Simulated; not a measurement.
# Cr6Rh2, r2SCAN: a self-consistent calculation at fixed positions

Program: an electronic-structure code (development build), plane waves with its own PAW datasets. The cell is a known structure type with other elements put in, at an estimated volume. It was generated, and needn't be a real material.

## Input

Lengths are in Å, energies in eV and positions fractional. Keys for the starting density, mixing and convergence are left out.

```yaml
crystal:
  lattice:
    - [4.636515, 0.0, 0.0]
    - [0.0, 4.636515, 0.0]
    - [0.0, 0.0, 4.636515]
  atoms:
    - { symbol: Cr, position: [0.25, 0.0, 0.5] }
    - { symbol: Cr, position: [0.5, 0.75, 0.0] }
    - { symbol: Cr, position: [0.75, 0.0, 0.5] }
    - { symbol: Cr, position: [0.5, 0.25, 0.0] }
    - { symbol: Cr, position: [0.0, 0.5, 0.75] }
    - { symbol: Cr, position: [0.0, 0.5, 0.25] }
    - { symbol: Rh, position: [0.0, 0.0, 0.0] }
    - { symbol: Rh, position: [0.5, 0.5, 0.5] }
kpoints:
  mp_grid: { grid: [4, 4, 4], shift: [0.5, 0.5, 0.5] }
magnetization:
  spin_polarized: false
scf:
  occupations: { method: fermi_dirac, width: 0.0111 }
  lower_state_search: "off"
hamiltonian:
  pseudopotentials: { kind: paw }
  xc: r2scan
basis:
  ecutwfc: 500
```

## Result

- Free energy: -33124.6258 eV per cell, -4140.5782 eV per atom (its zero depends on the PAW datasets)
- Energy extrapolated to zero smearing: -33124.6222 eV per cell
- Valence electrons: 118
- k-points at the start of the run: 4
- Spin: not polarised

Electrons near each atom are the smooth valence density's integral over a sphere (radii in Å: Cr 1.40, Rh 1.40). The spheres may overlap, only waves up to 11 Å⁻¹ are summed, and the values aren't ionic charges.

| Atom | Electrons |
|---|---|
| Cr 1 | 13.82 |
| Cr 2 | 13.82 |
| Cr 3 | 13.82 |
| Cr 4 | 13.82 |
| Cr 5 | 13.82 |
| Cr 6 | 13.82 |
| Rh 7 | 16.72 |
| Rh 8 | 16.72 |

Long-wave Fourier components of the smooth valence density, as its integral over the cell times exp(-iG·r), in electrons:

| h k l | d, Å | Re | Im |
|---|---|---|---|
| 0 1 1 | 3.279 | 3.04 | 0.00 |
| 0 1 -1 | 3.279 | 3.04 | 0.00 |
| 1 0 1 | 3.279 | 3.04 | 0.00 |
| 1 0 -1 | 3.279 | 3.04 | 0.00 |
| 1 1 0 | 3.279 | 3.04 | 0.00 |
| 1 -1 0 | 3.279 | 3.04 | 0.00 |
| 0 0 2 | 2.318 | 31.7 | 0.00 |
| 0 2 0 | 2.318 | 31.7 | 0.00 |
| 2 0 0 | 2.318 | 31.7 | 0.00 |
| 0 1 2 | 2.074 | 27.1 | 0.00 |
| 0 1 -2 | 2.074 | 27.1 | 0.00 |
| 0 2 1 | 2.074 | -27.1 | 0.00 |
| 0 2 -1 | 2.074 | -27.1 | 0.00 |
| 1 0 2 | 2.074 | -27.1 | 0.00 |

This state isn't known to be the ground state.
